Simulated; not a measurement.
# B2Os3Lu, HSE06: a self-consistent calculation at fixed positions

Program: an electronic-structure code (development build), plane waves with its own PAW datasets. The cell matches entry 1510750 of the Crystallography Open Database, at 1.042 times its volume per atom.

## Input

Lengths are in Å, energies in eV and positions fractional. Keys for the starting density, mixing and convergence are left out.

```yaml
crystal:
  lattice:
    - [5.53059033, 0.0, 0.0]
    - [-2.76529517, 4.78963317, 0.0]
    - [0.0, 0.0, 3.10645807]
  atoms:
    - { symbol: B, position: [0.3333, 0.6667, 0.0], spin: 0.0 }
    - { symbol: B, position: [0.6666, 0.3333, 0.0], spin: 0.0 }
    - { symbol: Os, position: [0.5, 0.0, 0.5], spin: 2.0 }
    - { symbol: Os, position: [0.5, 0.5, 0.5], spin: 2.0 }
    - { symbol: Os, position: [0.0, 0.5, 0.5], spin: 2.0 }
    - { symbol: Lu, position: [0.0, 0.0, 0.0], spin: 0.0 }
kpoints:
  mp_grid: { grid: [2, 2, 4], shift: [0, 0, 0] }
magnetization:
  spin_polarized: true
scf:
  occupations: { method: fermi_dirac }
hamiltonian:
  pseudopotentials: { kind: paw }
  xc: hse06
basis:
  ecutwfc: 420
```

## Result

The hybrid ran on the mesh above. Its free energy and density were then corrected to a 4×4×6 mesh, by adding the change that a PBE run showed between the two meshes.

- Free energy: -49203.9536 eV per cell, -8200.6589 eV per atom (its zero depends on the PAW datasets)
- Valence electrons: 79
- k-points at the start of the run: 9
- Spin: collinear
- Total spin moment of the cell: about 0.2 μB

Electrons near each atom are the smooth valence density's integral over a sphere (radii in Å: B 1.15, Os 1.40, Lu 1.40). The spheres may overlap, only waves up to 11 Å⁻¹ are summed, and the values aren't ionic charges. The spin moments are the program's own, from other spheres that don't overlap.

| Atom | Electrons | Spin moment, μB |
|---|---|---|
| B 1 | 3.19 | -0.01 |
| B 2 | 3.19 | -0.01 |
| Os 3 | 15.14 | 0.06 |
| Os 4 | 15.14 | 0.07 |
| Os 5 | 15.14 | 0.07 |
| Lu 6 | 22.84 | -0.01 |

Long-wave Fourier components of the smooth valence density, as its integral over the cell times exp(-iG·r), in electrons:

| h k l | d, Å | Re | Im |
|---|---|---|---|
| 0 1 0 | 4.790 | 6.21 | 0.00 |
| 1 0 0 | 4.790 | 6.21 | 0.00 |
| 1 -1 0 | 4.790 | 6.21 | 0.00 |
| 0 0 1 | 3.107 | -7.76 | 0.00 |
| 1 1 0 | 2.765 | 10.2 | 0.00 |
| 1 -2 0 | 2.765 | 10.2 | 0.00 |
| 2 -1 0 | 2.765 | 10.2 | 0.00 |
| 0 1 1 | 2.606 | 22.3 | 0.00 |
| 0 1 -1 | 2.606 | 22.3 | 0.00 |
| 1 0 1 | 2.606 | 22.3 | 0.00 |
| 1 0 -1 | 2.606 | 22.3 | 0.00 |
| 1 -1 1 | 2.606 | 22.3 | 0.00 |
| 1 -1 -1 | 2.606 | 22.3 | 0.00 |
| 0 2 0 | 2.395 | 34.3 | 0.00 |

This state isn't known to be the ground state.
